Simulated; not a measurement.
# Ge2BLi4, r2SCAN: a self-consistent calculation at fixed positions

Program: an electronic-structure code (development build), plane waves with its own PAW datasets. The cell is strained, with displaced atoms. It was generated, and needn't be a real material.

## Input

Lengths are in Å, energies in eV and positions fractional. Keys for the starting density, mixing and convergence are left out.

```yaml
crystal:
  lattice:
    - [4.394395, 0.017945, 0.019233]
    - [-2.181657, 4.051201, -0.060381]
    - [-2.165685, 1.264166, 6.17995]
  atoms:
    - { symbol: Ge, position: [0.40591, 0.638209, 0.265573] }
    - { symbol: Ge, position: [0.23066, 0.757474, 0.810341] }
    - { symbol: B, position: [0.09896, 0.872236, 0.367166] }
    - { symbol: Li, position: [0.826439, 0.185049, 0.475811] }
    - { symbol: Li, position: [0.737128, 0.357894, 0.068879] }
    - { symbol: Li, position: [0.95363, 0.969372, 0.00505] }
    - { symbol: Li, position: [0.585948, 0.464771, 0.632477] }
kpoints:
  mp_grid: { grid: [5, 5, 3], shift: [0.5, 0.0, 0.5] }
magnetization:
  spin_polarized: false
scf:
  occupations: { method: fermi_dirac, width: 0.1152 }
  lower_state_search: "off"
hamiltonian:
  pseudopotentials: { kind: paw }
  xc: r2scan
basis:
  ecutwfc: 500
```

## Result

- Free energy: -9581.4440 eV per cell, -1368.7777 eV per atom (its zero depends on the PAW datasets)
- Energy extrapolated to zero smearing: -9581.3848 eV per cell
- Valence electrons: 43
- k-points at the start of the run: 38
- Spin: not polarised

Electrons near each atom are the smooth valence density's integral over a sphere (radii in Å: Ge 1.40, B 1.15, Li 1.40). The spheres may overlap, only waves up to 11 Å⁻¹ are summed, and the values aren't ionic charges.

| Atom | Electrons |
|---|---|
| Ge 1 | 12.83 |
| Ge 2 | 12.75 |
| B 3 | 2.24 |
| Li 4 | 2.57 |
| Li 5 | 2.66 |
| Li 6 | 2.78 |
| Li 7 | 2.83 |

Long-wave Fourier components of the smooth valence density, as its integral over the cell times exp(-iG·r), in electrons:

| h k l | d, Å | Re | Im |
|---|---|---|---|
| 0 0 1 | 6.205 | 2.42 | -2.24 |
| 0 1 0 | 3.987 | -5.81 | 17.4 |
| 1 0 0 | 3.793 | -5.22 | -12.4 |
| 1 -1 -1 | 3.757 | -15.1 | 7.22 |
| 0 1 1 | 3.686 | -0.04 | 8.77 |
| 1 0 -1 | 3.585 | -0.99 | -10.2 |
| 1 -1 0 | 3.584 | -8.24 | 6.05 |
| 0 0 2 | 3.102 | -12.4 | 7.33 |
| 0 1 -1 | 3.098 | 2.97 | -1.72 |
| 1 0 1 | 2.973 | 5.65 | 4.41 |
| 1 -1 -2 | 2.939 | 7.66 | -0.34 |
| 0 1 2 | 2.709 | -2.03 | -12.9 |
| 1 -1 1 | 2.704 | 7.48 | -10.1 |
| 1 0 -2 | 2.692 | -0.57 | 12.7 |

This state isn't known to be the ground state.
